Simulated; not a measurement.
# Hg4Br4S4Cu4, PBE: a self-consistent calculation at fixed positions

Program: an electronic-structure code (development build), plane waves with its own PAW datasets. The cell matches entry 1535021 of the Crystallography Open Database, at 1.044 times its volume per atom.

## Input

Lengths are in Å, energies in eV and positions fractional. Keys for the starting density, mixing and convergence are left out.

```yaml
crystal:
  lattice:
    - [10.155571, 0.0, 0.0]
    - [0.0, 9.318303, 0.0]
    - [0.0, 0.0, 4.198614]
  atoms:
    - { symbol: Hg, position: [0.25, 0.22347, 0.5] }
    - { symbol: Hg, position: [0.75, 0.77653, 0.5] }
    - { symbol: Br, position: [0.25, 0.9779, 0.0] }
    - { symbol: Br, position: [0.75, 0.0221, 0.0] }
    - { symbol: Hg, position: [0.5, 0.5, 0.5] }
    - { symbol: Hg, position: [0.0, 0.5, 0.5] }
    - { symbol: S, position: [0.4852, 0.2428, 0.5] }
    - { symbol: S, position: [0.5148, 0.7572, 0.5] }
    - { symbol: S, position: [0.9852, 0.7572, 0.5] }
    - { symbol: S, position: [0.0148, 0.2428, 0.5] }
    - { symbol: Br, position: [0.25, 0.5371, 0.0] }
    - { symbol: Br, position: [0.75, 0.4629, 0.0] }
    - { symbol: Cu, position: [0.5758, 0.2064, 0.0] }
    - { symbol: Cu, position: [0.4242, 0.7936, 0.0] }
    - { symbol: Cu, position: [0.0758, 0.7936, 0.0] }
    - { symbol: Cu, position: [0.9242, 0.2064, 0.0] }
kpoints:
  mp_grid: { grid: [2, 2, 4], shift: [0.5, 0.5, 0.5] }
magnetization:
  spin_polarized: false
scf:
  occupations: { method: fermi_dirac }
  lower_state_search: "off"
hamiltonian:
  pseudopotentials: { kind: paw }
  xc: pbe
basis:
  ecutwfc: 420
```

## Result

- Free energy: -96499.9632 eV per cell, -6031.2477 eV per atom (its zero depends on the PAW datasets)
- Energy extrapolated to zero smearing: -96499.9627 eV per cell
- Valence electrons: 208
- k-points at the start of the run: 2
- Spin: not polarised

Electrons near each atom are the smooth valence density's integral over a sphere (radii in Å: Hg 1.40, Br 1.40, S 1.32, Cu 1.40). The spheres may overlap, only waves up to 11 Å⁻¹ are summed, and the values aren't ionic charges.

| Atom | Electrons |
|---|---|
| Hg 1 | 18.61 |
| Hg 2 | 18.61 |
| Br 3 | 6.13 |
| Br 4 | 6.13 |
| Hg 5 | 18.55 |
| Hg 6 | 18.55 |
| S 7 | 5.43 |
| S 8 | 5.43 |
| S 9 | 5.43 |
| S 10 | 5.43 |
| Br 11 | 6.00 |
| Br 12 | 6.00 |
| Cu 13 | 18.44 |
| Cu 14 | 18.44 |
| Cu 15 | 18.44 |
| Cu 16 | 18.44 |

Long-wave Fourier components of the smooth valence density, as the integral over the cell of the density times exp(-iG·r), in electrons:

| h k l | d, Å | Re | Im |
|---|---|---|---|
| 0 1 0 | 9.318 | -10.4 | 0.00 |
| 1 1 0 | 6.866 | -1.39 | 0.00 |
| 1 -1 0 | 6.866 | 1.39 | 0.00 |
| 2 0 0 | 5.078 | 36.5 | 0.00 |
| 0 2 0 | 4.659 | -54.2 | 0.00 |
| 2 1 0 | 4.459 | -25.8 | 0.00 |
| 2 -1 0 | 4.459 | -25.8 | 0.00 |
| 1 2 0 | 4.235 | 3.87 | 0.00 |
| 1 -2 0 | 4.235 | -3.87 | 0.00 |
| 0 0 1 | 4.199 | 6.11 | 0.00 |
| 0 1 1 | 3.828 | 41.2 | 0.00 |
| 0 1 -1 | 3.828 | 41.2 | 0.00 |
| 1 1 1 | 3.582 | 59.4 | 0.00 |
| 1 1 -1 | 3.582 | 59.4 | 0.00 |

This state isn't known to be the ground state.
